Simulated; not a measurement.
# BaTiO3, r2SCAN: a self-consistent calculation at fixed positions

Program: an electronic-structure code (development build), plane waves with its own PAW datasets. The cell matches entry 2100862 of the Crystallography Open Database, at 1.018 times its volume per atom.

## Input

Lengths are in Å, energies in eV and positions fractional. Keys for the starting density, mixing and convergence are left out.

```yaml
crystal:
  lattice:
    - [4.02985136, 0.0, 0.0]
    - [0.0, 4.02985136, 0.0]
    - [0.0, 0.0, 4.02985136]
  atoms:
    - { symbol: Ba, position: [0.5, 0.5, 0.5] }
    - { symbol: Ti, position: [0.0, 0.0, 0.0] }
    - { symbol: O, position: [0.5, 0.0, 0.0] }
    - { symbol: O, position: [0.0, 0.5, 0.0] }
    - { symbol: O, position: [0.0, 0.0, 0.5] }
kpoints:
  mp_grid: { grid: [5, 5, 5], shift: [0.0, 0.0, 0.0] }
magnetization:
  spin_polarized: false
scf:
  occupations: { method: gaussian, width: 0.0148 }
  lower_state_search: "off"
hamiltonian:
  pseudopotentials: { kind: paw }
  xc: r2scan
basis:
  ecutwfc: 500
```

## Result

- Free energy: -10183.7657 eV per cell, -2036.7531 eV per atom (its zero depends on the PAW datasets)
- Energy extrapolated to zero smearing: -10183.7657 eV per cell
- Valence electrons: 40
- k-points at the start of the run: 10
- Spin: not polarised

Electrons near each atom are the smooth valence density's integral over a sphere (radii in Å: Ba 1.40, Ti 1.40, O 0.95). The spheres may overlap, only waves up to 11 Å⁻¹ are summed, and the values aren't ionic charges.

| Atom | Electrons |
|---|---|
| Ba 1 | 7.43 |
| Ti 2 | 11.51 |
| O 3 | 5.73 |
| O 4 | 5.73 |
| O 5 | 5.73 |

Long-wave Fourier components of the smooth valence density, as its integral over the cell times exp(-iG·r), in electrons:

| h k l | d, Å | Re | Im |
|---|---|---|---|
| 0 0 1 | 4.030 | 8.52 | 0.00 |
| 0 1 0 | 4.030 | 8.52 | 0.00 |
| 1 0 0 | 4.030 | 8.52 | 0.00 |
| 0 1 1 | 2.849 | 5.52 | 0.00 |
| 0 1 -1 | 2.849 | 5.52 | 0.00 |
| 1 0 1 | 2.849 | 5.52 | 0.00 |
| 1 0 -1 | 2.849 | 5.52 | 0.00 |
| 1 1 0 | 2.849 | 5.52 | 0.00 |
| 1 -1 0 | 2.849 | 5.52 | 0.00 |
| 1 1 1 | 2.327 | -7.19 | 0.00 |
| 1 1 -1 | 2.327 | -7.19 | 0.00 |
| 1 -1 1 | 2.327 | -7.19 | 0.00 |
| 1 -1 -1 | 2.327 | -7.19 | 0.00 |
| 0 0 2 | 2.015 | 15.0 | 0.00 |

This state isn't known to be the ground state.
